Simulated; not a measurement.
# Yb2Cr2S8, r2SCAN: a self-consistent calculation at fixed positions

Program: an electronic-structure code (development build), plane waves with its own PAW datasets. The cell is a known structure type with other elements put in, then strained and with its atoms displaced. It was generated, and needn't be a real material.

## Input

Lengths are in Å, energies in eV and positions fractional. Keys for the starting density, mixing and convergence are left out.

```yaml
crystal:
  lattice:
    - [-4.622604, 4.549339, 3.659104]
    - [4.70513, -4.630709, 3.8452]
    - [4.355456, 4.363562, -3.751495]
  atoms:
    - { symbol: Yb, position: [0.9935, 0.995285, 0.018378] }
    - { symbol: Yb, position: [0.739072, 0.239697, 0.487907] }
    - { symbol: Cr, position: [0.506993, 0.507134, 0.00266] }
    - { symbol: Cr, position: [0.28605, 0.776201, 0.518407] }
    - { symbol: S, position: [0.521177, 0.347092, 0.168121] }
    - { symbol: S, position: [0.090604, 0.408263, 0.320297] }
    - { symbol: S, position: [0.165766, 0.327892, 0.845438] }
    - { symbol: S, position: [0.045197, 0.752456, 0.655775] }
    - { symbol: S, position: [0.267302, 0.941214, 0.323724] }
    - { symbol: S, position: [0.657583, 0.491219, 0.816384] }
    - { symbol: S, position: [0.618569, 0.92745, 0.672473] }
    - { symbol: S, position: [0.696806, 0.872374, 0.208304] }
kpoints:
  mp_grid: { grid: [3, 3, 3], shift: [0.5, 0.5, 0.5] }
magnetization:
  spin_polarized: false
scf:
  occupations: { method: fermi_dirac, width: 0.0591 }
  lower_state_search: "off"
hamiltonian:
  pseudopotentials: { kind: paw }
  xc: r2scan
basis:
  ecutwfc: 500
```

## Result

- Free energy: -41633.9096 eV per cell, -3469.4925 eV per atom (its zero depends on the PAW datasets)
- Energy extrapolated to zero smearing: -41633.8493 eV per cell
- Valence electrons: 124
- k-points at the start of the run: 14
- Spin: not polarised

Electrons near each atom are the smooth valence density's integral over a sphere (radii in Å: Yb 1.40, Cr 1.40, S 1.32). The spheres may overlap, only waves up to 11 Å⁻¹ are summed, and the values aren't ionic charges.

| Atom | Electrons |
|---|---|
| Yb 1 | 21.90 |
| Yb 2 | 21.91 |
| Cr 3 | 14.84 |
| Cr 4 | 14.19 |
| S 5 | 5.55 |
| S 6 | 5.28 |
| S 7 | 5.53 |
| S 8 | 5.25 |
| S 9 | 5.39 |
| S 10 | 5.49 |
| S 11 | 5.60 |
| S 12 | 5.36 |

Long-wave Fourier components of the smooth valence density, as its integral over the cell times exp(-iG·r), in electrons:

| h k l | d, Å | Re | Im |
|---|---|---|---|
| 1 -1 0 | 6.541 | 2.25 | 0.85 |
| 0 0 1 | 6.165 | -0.89 | -3.86 |
| 0 1 0 | 5.834 | 10.5 | -6.55 |
| 0 1 -1 | 5.794 | 5.07 | 8.89 |
| 1 0 -1 | 5.718 | 8.35 | -4.67 |
| 1 0 0 | 5.679 | 2.61 | 9.89 |
| 1 -1 -1 | 4.524 | 67.3 | 0.75 |
| 1 -1 1 | 4.450 | 68.5 | -1.22 |
| 1 1 -1 | 3.751 | 1.85 | 3.71 |
| 1 -2 0 | 3.663 | -0.73 | -2.58 |
| 1 -2 1 | 3.634 | 1.15 | 0.11 |
| 2 -1 -1 | 3.577 | -0.98 | 6.96 |
| 2 -1 0 | 3.550 | 7.02 | -1.06 |
| 0 1 1 | 3.501 | -3.92 | -0.16 |

This state isn't known to be the ground state.
